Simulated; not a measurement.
# Cs4Pb2Zn2, a composed functional: a self-consistent calculation at fixed positions

Program: an electronic-structure code (development build), plane waves with its own PAW datasets. The cell is a known structure type with other elements put in, at an estimated volume. It was generated, and needn't be a real material.

## Input

Lengths are in Å, energies in eV and positions fractional. Keys for the starting density, mixing and convergence are left out.

```yaml
crystal:
  lattice:
    - [-6.580859, 0.0, 0.0]
    - [0.0, -4.382823, 5.581705]
    - [0.0, 4.382823, 5.581705]
  atoms:
    - { symbol: Cs, position: [0.75, 0.3213, 0.0147] }
    - { symbol: Cs, position: [0.25, 0.0147, 0.3213] }
    - { symbol: Cs, position: [0.75, 0.9547, 0.6869] }
    - { symbol: Cs, position: [0.25, 0.6869, 0.9547] }
    - { symbol: Pb, position: [0.75, 0.7719, 0.2281] }
    - { symbol: Pb, position: [0.25, 0.2281, 0.7719] }
    - { symbol: Zn, position: [0.0, 0.4907, 0.4907] }
    - { symbol: Zn, position: [0.5, 0.4907, 0.4907] }
kpoints:
  mp_grid: { grid: [3, 3, 3], shift: [0.5, 0.0, 0.0] }
magnetization:
  spin_polarized: false
scf:
  occupations: { method: fermi_dirac }
  lower_state_search: "off"
hamiltonian:
  pseudopotentials: { kind: paw }
  xc: { exchange: r2scan, correlation: pbesol }
basis:
  ecutwfc: 500
```

## Result

- Free energy: -53316.7410 eV per cell, -6664.5926 eV per atom (its zero depends on the PAW datasets)
- Energy extrapolated to zero smearing: -53316.7273 eV per cell
- Valence electrons: 88
- k-points at the start of the run: 8
- Spin: not polarised

Electrons near each atom are the smooth valence density's integral over a sphere (radii in Å: Cs 1.40, Pb 1.40, Zn 1.40). The spheres may overlap, only waves up to 11 Å⁻¹ are summed, and the values aren't ionic charges.

| Atom | Electrons |
|---|---|
| Cs 1 | 6.70 |
| Cs 2 | 6.70 |
| Cs 3 | 6.71 |
| Cs 4 | 6.71 |
| Pb 5 | 12.10 |
| Pb 6 | 12.10 |
| Zn 7 | 10.97 |
| Zn 8 | 10.97 |

Long-wave Fourier components of the smooth valence density, as its integral over the cell times exp(-iG·r), in electrons:

| h k l | d, Å | Re | Im |
|---|---|---|---|
| 0 0 1 | 6.894 | -10.8 | 0.17 |
| 0 1 0 | 6.894 | -10.8 | 0.17 |
| 0 1 1 | 5.582 | 30.2 | 1.50 |
| 1 0 1 | 4.760 | 13.5 | 0.46 |
| 1 0 -1 | 4.760 | -13.5 | 0.46 |
| 1 1 0 | 4.760 | -13.5 | -0.46 |
| 1 -1 0 | 4.760 | 13.5 | -0.46 |
| 0 1 -1 | 4.383 | -4.90 | 0.00 |
| 1 1 -1 | 3.648 | 11.2 | 0.00 |
| 1 -1 1 | 3.648 | -11.2 | 0.00 |
| 0 0 2 | 3.447 | 3.38 | 3.71 |
| 0 2 0 | 3.447 | 3.38 | 3.71 |
| 0 1 2 | 3.425 | -24.6 | -4.17 |
| 0 2 1 | 3.425 | -24.6 | -4.17 |

This state isn't known to be the ground state.
